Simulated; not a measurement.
# CrInSr2O6, r2SCAN: a self-consistent calculation at fixed positions

Program: an electronic-structure code (development build), plane waves with its own PAW datasets. The cell is a known structure type with other elements put in, at an estimated volume. It was generated, and needn't be a real material.

## Input

Lengths are in Å, energies in eV and positions fractional. Keys for the starting density, mixing and convergence are left out.

```yaml
crystal:
  lattice:
    - [0.0, 4.05710233, 4.05710233]
    - [4.05710233, 0.0, 4.05710233]
    - [4.05710233, 4.05710233, 0.0]
  atoms:
    - { symbol: Cr, position: [0.0, 0.0, 0.0], spin: 1.0 }
    - { symbol: In, position: [0.5, 0.5, 0.5] }
    - { symbol: Sr, position: [0.25, 0.25, 0.25] }
    - { symbol: Sr, position: [0.75, 0.75, 0.75] }
    - { symbol: O, position: [0.766199842, 0.233800158, 0.233800158] }
    - { symbol: O, position: [0.233800158, 0.766199842, 0.766199842] }
    - { symbol: O, position: [0.233800158, 0.766199842, 0.233800158] }
    - { symbol: O, position: [0.766199842, 0.233800158, 0.766199842] }
    - { symbol: O, position: [0.233800158, 0.233800158, 0.766199842] }
    - { symbol: O, position: [0.766199842, 0.766199842, 0.233800158] }
kpoints:
  mp_grid: { grid: [4, 4, 4], shift: [0.0, 0.0, 0.0] }
magnetization:
  spin_polarized: true
scf:
  occupations: { method: gaussian, width: 0.0105 }
hamiltonian:
  pseudopotentials: { kind: paw }
  xc: r2scan
basis:
  ecutwfc: 500
```

## Result

- Free energy: -19524.4640 eV per cell, -1952.4464 eV per atom (its zero depends on the PAW datasets)
- Energy extrapolated to zero smearing: -19524.4640 eV per cell
- Valence electrons: 83
- k-points at the start of the run: 36 (the crystal's symmetry wasn't imposed)
- Spin: collinear
- Total spin moment of the cell: about 1.0 μB

Electrons near each atom are the smooth valence density's integral over a sphere (radii in Å: Cr 1.40, In 1.40, Sr 1.40, O 0.95). The spheres may overlap, only waves up to 11 Å⁻¹ are summed, and the values aren't ionic charges. The spin moments are the program's own, from other spheres that don't overlap.

| Atom | Electrons | Spin moment, μB |
|---|---|---|
| Cr 1 | 14.68 | 0.99 |
| In 2 | 11.63 | 0.00 |
| Sr 3 | 7.97 | 0.00 |
| Sr 4 | 7.97 | 0.00 |
| O 5 | 5.70 | -0.03 |
| O 6 | 5.70 | -0.03 |
| O 7 | 5.70 | -0.03 |
| O 8 | 5.70 | -0.03 |
| O 9 | 5.70 | -0.03 |
| O 10 | 5.70 | -0.03 |

Long-wave Fourier components of the smooth valence density, as its integral over the cell times exp(-iG·r), in electrons:

| h k l | d, Å | Re | Im |
|---|---|---|---|
| 0 0 1 | 4.685 | 4.74 | 0.00 |
| 0 1 0 | 4.685 | 4.75 | 0.00 |
| 1 0 0 | 4.685 | 4.75 | 0.00 |
| 1 1 1 | 4.685 | 4.75 | 0.00 |
| 0 1 1 | 4.057 | 18.2 | 0.00 |
| 1 0 1 | 4.057 | 18.2 | 0.00 |
| 1 1 0 | 4.057 | 18.2 | 0.00 |
| 0 1 -1 | 2.869 | 16.3 | 0.00 |
| 1 0 -1 | 2.869 | 16.3 | 0.00 |
| 1 1 2 | 2.869 | 16.3 | 0.00 |
| 1 2 1 | 2.869 | 16.4 | 0.00 |
| 1 -1 0 | 2.869 | 16.4 | 0.00 |
| 2 1 1 | 2.869 | 16.4 | 0.00 |
| 0 1 2 | 2.446 | 0.82 | 0.00 |

This state isn't known to be the ground state.
